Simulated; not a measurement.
# WO3Cl, PBE: a self-consistent calculation at fixed positions

Program: an electronic-structure code (development build), plane waves with its own PAW datasets. The system is an isolated atom, molecule or cluster in a periodic box.

## Input

Lengths are in Å, energies in eV and positions fractional. Keys for the starting density, mixing and convergence are left out.

```yaml
crystal:
  lattice:
    - [13.77855, 0.0, 0.0]
    - [0.0, 13.77855, 0.0]
    - [0.0, 0.0, 13.77855]
  atoms:
    - { symbol: W, position: [0.5, 0.5, 0.5] }
    - { symbol: O, position: [0.648029324, 0.5, 0.5] }
    - { symbol: O, position: [0.5, 0.648029324, 0.5] }
    - { symbol: O, position: [0.351970676, 0.5, 0.5] }
    - { symbol: Cl, position: [0.5, 0.306585442, 0.5] }
kpoints:
  mp_grid: { grid: [1, 1, 1], shift: [0.0, 0.0, 0.0] }
magnetization:
  spin_polarized: false
scf:
  occupations: { method: fermi_dirac }
  lower_state_search: "off"
hamiltonian:
  pseudopotentials: { kind: paw }
  xc: pbe
basis:
  ecutwfc: 420
```

## Result

- Free energy: -13157.5568 eV per cell, -2631.5114 eV per atom (its zero depends on the PAW datasets)
- Energy extrapolated to zero smearing: -13157.3831 eV per cell
- Valence electrons: 39
- k-points at the start of the run: 1
- Spin: not polarised

Electrons near each atom are the smooth valence density's integral over a sphere (radii in Å: W 1.40, O 0.95, Cl 1.28). The spheres may overlap, only waves up to 11 Å⁻¹ are summed, and the values aren't ionic charges.

| Atom | Electrons |
|---|---|
| W 1 | 11.99 |
| O 2 | 5.35 |
| O 3 | 5.32 |
| O 4 | 5.35 |
| Cl 5 | 6.02 |

Long-wave Fourier components of the smooth valence density, as its integral over the cell times exp(-iG·r), in electrons:

| h k l | d, Å | Re | Im |
|---|---|---|---|
| 0 0 1 | 13.779 | -38.0 | 0.00 |
| 0 1 0 | 13.779 | -31.0 | -1.56 |
| 1 0 0 | 13.779 | -33.0 | 0.00 |
| 0 1 1 | 9.743 | 30.3 | 1.42 |
| 0 1 -1 | 9.743 | 30.3 | 1.42 |
| 1 0 1 | 9.743 | 32.1 | 0.00 |
| 1 0 -1 | 9.743 | 32.1 | 0.00 |
| 1 1 0 | 9.743 | 25.3 | 1.42 |
| 1 -1 0 | 9.743 | 25.3 | -1.42 |
| 1 1 1 | 7.955 | -24.7 | -1.29 |
| 1 1 -1 | 7.955 | -24.7 | -1.29 |
| 1 -1 1 | 7.955 | -24.7 | 1.29 |
| 1 -1 -1 | 7.955 | -24.7 | 1.29 |
| 0 0 2 | 6.889 | 35.3 | 0.00 |

This state isn't known to be the ground state.
